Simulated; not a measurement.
# Co2S8Mo6, r2SCAN: a self-consistent calculation at fixed positions

Program: an electronic-structure code (development build), plane waves with its own PAW datasets. The cell is a known structure type with other elements put in, then strained and with its atoms displaced. It was generated, and needn't be a real material.

## Input

Lengths are in Å, energies in eV and positions fractional. Keys for the starting density, mixing and convergence are left out.

```yaml
crystal:
  lattice:
    - [6.466229, 0.007688, 0.003948]
    - [-0.141611, 6.444193, 0.001881]
    - [-0.823722, -0.68709, 6.3612]
  atoms:
    - { symbol: Co, position: [0.106657, 0.001754, 0.816775] }
    - { symbol: Co, position: [0.912731, 0.023252, 0.146654] }
    - { symbol: S, position: [0.124385, 0.736881, 0.359659] }
    - { symbol: S, position: [0.886851, 0.234761, 0.623007] }
    - { symbol: S, position: [0.196392, 0.184668, 0.194851] }
    - { symbol: S, position: [0.772254, 0.793942, 0.809198] }
    - { symbol: S, position: [0.398308, 0.13521, 0.737558] }
    - { symbol: S, position: [0.605106, 0.843964, 0.284077] }
    - { symbol: S, position: [0.723943, 0.345311, 0.14602] }
    - { symbol: S, position: [0.268023, 0.626689, 0.834681] }
    - { symbol: Mo, position: [0.25601, 0.430295, 0.522003] }
    - { symbol: Mo, position: [0.7754, 0.600631, 0.469018] }
    - { symbol: Mo, position: [0.403692, 0.546701, 0.222002] }
    - { symbol: Mo, position: [0.59083, 0.478618, 0.803509] }
    - { symbol: Mo, position: [0.555782, 0.221045, 0.421393] }
    - { symbol: Mo, position: [0.436161, 0.773468, 0.605483] }
kpoints:
  mp_grid: { grid: [3, 3, 3], shift: [0.0, 0.0, 0.0] }
magnetization:
  spin_polarized: false
scf:
  occupations: { method: tetrahedron }
  lower_state_search: "off"
hamiltonian:
  pseudopotentials: { kind: paw }
  xc: r2scan
basis:
  ecutwfc: 500
```

## Result

- Free energy: -47321.1575 eV per cell, -2957.5723 eV per atom (its zero depends on the PAW datasets)
- Valence electrons: 166
- k-points at the start of the run: 14
- Spin: not polarised

Electrons near each atom are the smooth valence density's integral over a sphere (radii in Å: Co 1.39, S 1.32, Mo 1.40). The spheres may overlap, only waves up to 11 Å⁻¹ are summed, and the values aren't ionic charges.

| Atom | Electrons |
|---|---|
| Co 1 | 16.53 |
| Co 2 | 16.65 |
| S 3 | 5.60 |
| S 4 | 5.42 |
| S 5 | 5.62 |
| S 6 | 5.67 |
| S 7 | 5.67 |
| S 8 | 5.78 |
| S 9 | 5.59 |
| S 10 | 5.88 |
| Mo 11 | 13.35 |
| Mo 12 | 12.96 |
| Mo 13 | 13.11 |
| Mo 14 | 13.07 |
| Mo 15 | 13.03 |
| Mo 16 | 13.40 |

Long-wave Fourier components of the smooth valence density, as its integral over the cell times exp(-iG·r), in electrons:

| h k l | d, Å | Re | Im |
|---|---|---|---|
| 1 0 0 | 6.410 | -15.0 | -2.63 |
| 0 1 0 | 6.407 | -5.83 | 1.54 |
| 0 0 1 | 6.362 | -21.1 | 2.42 |
| 1 0 -1 | 4.841 | 9.39 | 4.12 |
| 0 1 -1 | 4.777 | 29.2 | -4.95 |
| 1 -1 0 | 4.612 | 33.7 | 3.15 |
| 1 1 0 | 4.456 | 35.1 | -2.82 |
| 0 1 1 | 4.291 | 15.0 | -0.52 |
| 1 0 1 | 4.248 | 30.4 | 0.38 |
| 1 1 -1 | 3.970 | 0.51 | -3.74 |
| 1 -1 -1 | 3.764 | 2.19 | -0.92 |
| 1 -1 1 | 3.705 | 30.6 | 2.50 |
| 1 1 1 | 3.396 | 41.3 | -4.20 |
| 2 0 0 | 3.205 | 2.74 | 1.61 |

This state isn't known to be the ground state.
